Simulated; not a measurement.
# Fe2Au2Se2, a composed functional: a self-consistent calculation at fixed positions

Program: an electronic-structure code (development build), plane waves with its own PAW datasets. The cell is a known structure type with other elements put in, at an estimated volume. It was generated, and needn't be a real material.

## Input

Lengths are in Å, energies in eV and positions fractional. Keys for the starting density, mixing and convergence are left out.

```yaml
crystal:
  lattice:
    - [2.85664832, 3.55721604, 0.0]
    - [2.85664832, -3.55721604, 0.0]
    - [0.0, 0.0, -5.90905665]
  atoms:
    - { symbol: Fe, position: [0.373, 0.627, 0.75] }
    - { symbol: Fe, position: [0.627, 0.373, 0.25] }
    - { symbol: Au, position: [0.0, 0.0, 0.0] }
    - { symbol: Au, position: [0.0, 0.0, 0.5] }
    - { symbol: Se, position: [0.792, 0.208, 0.75] }
    - { symbol: Se, position: [0.208, 0.792, 0.25] }
kpoints:
  mp_grid: { grid: [4, 4, 3], shift: [0.0, 0.0, 0.5] }
magnetization:
  spin_polarized: false
scf:
  occupations: { method: fermi_dirac }
  lower_state_search: "off"
hamiltonian:
  pseudopotentials: { kind: paw }
  xc: { exchange: { b88: 0.16, pbe: 0.84 }, correlation: pbe }
basis:
  ecutwfc: 420
```

## Result

- Free energy: -46205.6307 eV per cell, -7700.9384 eV per atom (its zero depends on the PAW datasets)
- Energy extrapolated to zero smearing: -46205.3476 eV per cell
- Valence electrons: 102
- k-points at the start of the run: 14
- Spin: not polarised

Electrons near each atom are the smooth valence density's integral over a sphere (radii in Å: Fe 1.40, Au 1.40, Se 1.40). The spheres may overlap, only waves up to 11 Å⁻¹ are summed, and the values aren't ionic charges.

| Atom | Electrons |
|---|---|
| Fe 1 | 14.94 |
| Fe 2 | 14.94 |
| Au 3 | 18.55 |
| Au 4 | 18.55 |
| Se 5 | 16.05 |
| Se 6 | 16.05 |

Long-wave Fourier components of the smooth valence density, as its integral over the cell times exp(-iG·r), in electrons:

| h k l | d, Å | Re | Im |
|---|---|---|---|
| 0 1 0 | 4.455 | 18.1 | 0.00 |
| 1 0 0 | 4.455 | 18.1 | 0.00 |
| 1 -1 0 | 3.557 | 5.29 | 0.00 |
| 0 1 1 | 3.557 | 5.28 | 0.00 |
| 0 1 -1 | 3.557 | -5.28 | 0.00 |
| 1 0 1 | 3.557 | -5.28 | 0.00 |
| 1 0 -1 | 3.557 | 5.28 | 0.00 |
| 1 -1 1 | 3.048 | -33.9 | 0.00 |
| 1 -1 -1 | 3.048 | 33.9 | 0.00 |
| 0 0 2 | 2.954 | -21.1 | 0.00 |
| 1 1 0 | 2.857 | 65.4 | 0.00 |
| 0 1 2 | 2.462 | 28.2 | 0.00 |
| 0 1 -2 | 2.462 | 28.2 | 0.00 |
| 1 0 2 | 2.462 | 28.2 | 0.00 |

This state isn't known to be the ground state.
